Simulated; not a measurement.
# Zn8F15O, PBE: a self-consistent calculation at fixed positions

Program: an electronic-structure code (development build), plane waves with its own PAW datasets. The cell is a crystal's, with a point defect. It was generated, and needn't be a real material.

## Input

Lengths are in Å, energies in eV and positions fractional. Keys for the starting density, mixing and convergence are left out.

```yaml
crystal:
  lattice:
    - [4.7495974, 4.7495974, 0.0]
    - [-4.7495974, 4.7495974, 0.0]
    - [0.0, 0.0, 6.26946857]
  atoms:
    - { symbol: Zn, position: [0.0, 0.008296841, 0.010582706] }
    - { symbol: Zn, position: [0.0, 0.008296841, 0.489417294] }
    - { symbol: Zn, position: [0.5, 0.5, 0.0] }
    - { symbol: Zn, position: [0.5, 0.5, 0.5] }
    - { symbol: Zn, position: [0.5, 0.0, 0.25] }
    - { symbol: Zn, position: [0.5, 0.0, 0.75] }
    - { symbol: Zn, position: [0.0, 0.5, 0.25] }
    - { symbol: Zn, position: [0.0, 0.487100138, 0.75] }
    - { symbol: F, position: [0.304, 0.0, 0.0] }
    - { symbol: F, position: [0.304, 0.0, 0.5] }
    - { symbol: F, position: [0.804, 0.5, 0.0] }
    - { symbol: F, position: [0.804, 0.5, 0.5] }
    - { symbol: F, position: [0.696, 0.0, 0.0] }
    - { symbol: F, position: [0.696, 0.0, 0.5] }
    - { symbol: F, position: [0.196, 0.5, 0.0] }
    - { symbol: F, position: [0.196, 0.5, 0.5] }
    - { symbol: F, position: [0.5, 0.696, 0.25] }
    - { symbol: F, position: [0.5, 0.696, 0.75] }
    - { symbol: F, position: [0.0, 0.196, 0.25] }
    - { symbol: F, position: [0.0, 0.196, 0.75] }
    - { symbol: F, position: [0.5, 0.304, 0.25] }
    - { symbol: F, position: [0.5, 0.304, 0.75] }
    - { symbol: F, position: [0.0, 0.804, 0.25] }
    - { symbol: O, position: [0.0, 0.804, 0.75], spin: 1.0 }
kpoints:
  mp_grid: { grid: [3, 3, 3], shift: [0.5, 0.5, 0.0] }
magnetization:
  spin_polarized: true
scf:
  occupations: { method: gaussian, width: 0.0128 }
hamiltonian:
  pseudopotentials: { kind: paw }
  xc: pbe
basis:
  ecutwfc: 420
```

## Result

- Free energy: -39252.4052 eV per cell, -1635.5169 eV per atom (its zero depends on the PAW datasets)
- Energy extrapolated to zero smearing: -39252.4052 eV per cell
- Valence electrons: 207
- k-points at the start of the run: 8
- Spin: collinear

Electrons near each atom are the smooth valence density's integral over a sphere (radii in Å: Zn 1.40, F 0.96, O 0.95). The spheres may overlap, only waves up to 11 Å⁻¹ are summed, and the values aren't ionic charges. The spin moments are the program's own, from other spheres that don't overlap.

| Atom | Electrons | Spin moment, μB |
|---|---|---|
| Zn 1 | 11.59 | 0.01 |
| Zn 2 | 11.59 | 0.01 |
| Zn 3 | 11.52 | 0.00 |
| Zn 4 | 11.52 | 0.00 |
| Zn 5 | 11.53 | 0.00 |
| Zn 6 | 11.52 | 0.00 |
| Zn 7 | 11.52 | 0.00 |
| Zn 8 | 11.59 | 0.01 |
| F 9 | 6.74 | 0.01 |
| F 10 | 6.74 | 0.01 |
| F 11 | 6.74 | 0.00 |
| F 12 | 6.74 | 0.00 |
| F 13 | 6.74 | 0.01 |
| F 14 | 6.74 | 0.01 |
| F 15 | 6.74 | 0.00 |
| F 16 | 6.74 | 0.00 |
| F 17 | 6.74 | 0.00 |
| F 18 | 6.74 | 0.00 |
| F 19 | 6.76 | 0.00 |
| F 20 | 6.75 | 0.00 |
| F 21 | 6.74 | 0.00 |
| F 22 | 6.74 | 0.00 |
| F 23 | 6.75 | 0.00 |
| O 24 | 5.41 | 0.83 |

Long-wave Fourier components of the smooth valence density, as its integral over the cell times exp(-iG·r), in electrons:

| h k l | d, Å | Re | Im |
|---|---|---|---|
| 0 1 0 | 6.717 | -0.35 | -2.94 |
| 1 0 0 | 6.717 | -1.01 | 0.00 |
| 0 0 1 | 6.269 | 0.00 | -2.45 |
| 1 1 0 | 4.750 | -0.35 | -2.79 |
| 1 -1 0 | 4.750 | -0.35 | 2.79 |
| 0 1 1 | 4.583 | 1.80 | -1.64 |
| 0 1 -1 | 4.583 | -1.80 | 1.64 |
| 1 0 1 | 4.583 | 0.00 | -2.33 |
| 1 0 -1 | 4.583 | 0.00 | 2.33 |
| 1 1 1 | 3.786 | 1.73 | -1.57 |
| 1 1 -1 | 3.786 | -1.73 | 1.57 |
| 1 -1 1 | 3.786 | -1.73 | -1.57 |
| 1 -1 -1 | 3.786 | 1.73 | 1.57 |
| 0 2 0 | 3.358 | 81.3 | -1.12 |

This state isn't known to be the ground state.
